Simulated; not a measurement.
# La2Zn4Sn2Zr6, r2SCAN: a self-consistent calculation at fixed positions

Program: an electronic-structure code (development build), plane waves with its own PAW datasets. The cell is a stack of two films. It was generated, and needn't be a real material.

## Input

Lengths are in Å, energies in eV and positions fractional. Keys for the starting density, mixing and convergence are left out.

```yaml
crystal:
  lattice:
    - [6.00489, -0.001955, -0.040807]
    - [-0.496104, -5.895521, 0.004937]
    - [-0.074747, -0.002863, 10.735966]
  atoms:
    - { symbol: La, position: [0.967587, 0.576091, 0.214714] }
    - { symbol: La, position: [0.439326, 0.154519, 0.181702] }
    - { symbol: Zn, position: [0.886506, 0.044548, 0.333662] }
    - { symbol: Zn, position: [0.50029, 0.691663, 0.347512] }
    - { symbol: Zn, position: [0.493429, 0.676247, 0.061107] }
    - { symbol: Zn, position: [0.901623, 0.04573, 0.057162] }
    - { symbol: Sn, position: [0.406333, 0.537921, 0.880403] }
    - { symbol: Sn, position: [0.922002, 0.059504, 0.638469] }
    - { symbol: Zr, position: [0.403994, 0.800299, 0.656138] }
    - { symbol: Zr, position: [0.156359, 0.0502, 0.893316] }
    - { symbol: Zr, position: [0.39062, 0.255181, 0.634364] }
    - { symbol: Zr, position: [0.6717, 0.05996, 0.888003] }
    - { symbol: Zr, position: [0.928645, 0.545343, 0.764265] }
    - { symbol: Zr, position: [0.903725, 0.534875, 0.515766] }
kpoints:
  mp_grid: { grid: [3, 3, 2], shift: [0.5, 0.5, 0.0] }
magnetization:
  spin_polarized: false
scf:
  occupations: { method: cold, width: 0.0429 }
  lower_state_search: "off"
hamiltonian:
  pseudopotentials: { kind: paw }
  xc: r2scan
basis:
  ecutwfc: 500
```

## Result

- Free energy: -63075.8118 eV per cell, -4505.4151 eV per atom (its zero depends on the PAW datasets)
- Energy extrapolated to zero smearing: -63075.8107 eV per cell
- Valence electrons: 170
- k-points at the start of the run: 10
- Spin: not polarised

Electrons near each atom are the smooth valence density's integral over a sphere (radii in Å: La 1.40, Zn 1.40, Sn 1.40, Zr 1.40). The spheres may overlap, only waves up to 11 Å⁻¹ are summed, and the values aren't ionic charges.

| Atom | Electrons |
|---|---|
| La 1 | 8.14 |
| La 2 | 8.16 |
| Zn 3 | 11.03 |
| Zn 4 | 11.00 |
| Zn 5 | 11.56 |
| Zn 6 | 11.76 |
| Sn 7 | 12.60 |
| Sn 8 | 12.32 |
| Zr 9 | 9.99 |
| Zr 10 | 10.10 |
| Zr 11 | 9.95 |
| Zr 12 | 10.15 |
| Zr 13 | 9.97 |
| Zr 14 | 9.95 |

Long-wave Fourier components of the smooth valence density, as its integral over the cell times exp(-iG·r), in electrons:

| h k l | d, Å | Re | Im |
|---|---|---|---|
| 0 0 1 | 10.735 | 10.1 | 16.8 |
| 1 0 0 | 5.984 | -1.49 | 9.16 |
| 0 1 0 | 5.896 | 11.2 | 7.04 |
| 0 0 2 | 5.368 | -7.46 | -3.79 |
| 1 0 -1 | 5.257 | -22.6 | -5.79 |
| 1 0 1 | 5.196 | -0.66 | -4.12 |
| 0 1 1 | 5.169 | 15.7 | -1.61 |
| 0 1 -1 | 5.167 | -0.14 | 0.07 |
| 1 -1 0 | 4.387 | 14.1 | 27.6 |
| 1 -1 -1 | 4.076 | 2.48 | 13.4 |
| 1 -1 1 | 4.046 | 15.5 | 6.59 |
| 1 1 0 | 4.035 | 18.9 | -6.14 |
| 1 0 -2 | 4.023 | 0.08 | 7.14 |
| 0 1 2 | 3.970 | -3.51 | -4.50 |

This state isn't known to be the ground state.
